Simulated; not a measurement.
# Ge2Au2Ho2, PBE: a self-consistent calculation at fixed positions

Program: an electronic-structure code (development build), plane waves with its own PAW datasets. The cell is a known structure type with other elements put in, at an estimated volume. It was generated, and needn't be a real material.

## Input

Lengths are in Å, energies in eV and positions fractional. Keys for the starting density, mixing and convergence are left out.

```yaml
crystal:
  lattice:
    - [3.11042771, 3.11042771, 6.22085542]
    - [6.22085542, 3.11042771, 3.11042771]
    - [3.11042771, 6.22085542, 3.11042771]
  atoms:
    - { symbol: Ge, position: [0.0, 0.0, 0.0] }
    - { symbol: Ge, position: [0.5, 0.5, 0.5] }
    - { symbol: Au, position: [0.125, 0.125, 0.125] }
    - { symbol: Au, position: [0.625, 0.625, 0.625] }
    - { symbol: Ho, position: [0.25, 0.25, 0.25] }
    - { symbol: Ho, position: [0.75, 0.75, 0.75] }
kpoints:
  mp_grid: { grid: [5, 5, 5], shift: [0.0, 0.0, 0.0] }
magnetization:
  spin_polarized: true
scf:
  occupations: { method: fermi_dirac, width: 0.0452 }
hamiltonian:
  pseudopotentials: { kind: paw }
  xc: pbe
basis:
  ecutwfc: 420
```

## Result

- Free energy: -57530.1498 eV per cell, -9588.3583 eV per atom (its zero depends on the PAW datasets)
- Energy extrapolated to zero smearing: -57530.1261 eV per cell
- Valence electrons: 108
- k-points at the start of the run: 63 (the crystal's symmetry wasn't imposed)
- Spin: collinear
- Total spin moment of the cell: about 7.6 μB

Electrons near each atom are the smooth valence density's integral over a sphere (radii in Å: Ge 1.40, Au 1.40, Ho 1.40). The spheres may overlap, only waves up to 11 Å⁻¹ are summed, and the values aren't ionic charges. The spin moments are the program's own, from other spheres that don't overlap.

| Atom | Electrons | Spin moment, μB |
|---|---|---|
| Ge 1 | 13.08 | 0.01 |
| Ge 2 | 13.08 | 0.01 |
| Au 3 | 18.18 | 0.01 |
| Au 4 | 18.18 | 0.01 |
| Ho 5 | 19.16 | 3.74 |
| Ho 6 | 19.16 | 3.74 |

Long-wave Fourier components of the smooth valence density, as the integral over the cell of the density times exp(-iG·r), in electrons:

| h k l | d, Å | Re | Im |
|---|---|---|---|
| 0 1 1 | 3.592 | -8.88 | -26.9 |
| 1 0 1 | 3.592 | -8.87 | -26.9 |
| 1 1 0 | 3.592 | -8.87 | -26.9 |
| 2 2 2 | 3.592 | -8.88 | 26.9 |
| 1 1 2 | 3.110 | 23.3 | -0.01 |
| 1 2 1 | 3.110 | 23.3 | -0.01 |
| 2 1 1 | 3.110 | 23.3 | 0.01 |
| 3 3 2 | 2.199 | 52.6 | -0.01 |
| 0 1 -1 | 2.199 | 52.6 | 0.00 |
| 1 0 -1 | 2.199 | 52.6 | 0.00 |
| 1 -1 0 | 2.199 | 52.6 | 0.00 |
| 3 2 3 | 2.199 | 52.6 | 0.00 |
| 2 3 3 | 2.199 | 52.6 | 0.00 |
| 3 1 2 | 1.876 | -3.39 | 12.3 |

This state isn't known to be the ground state. An open f shell has many self-consistent states, and a run often ends in a higher one.
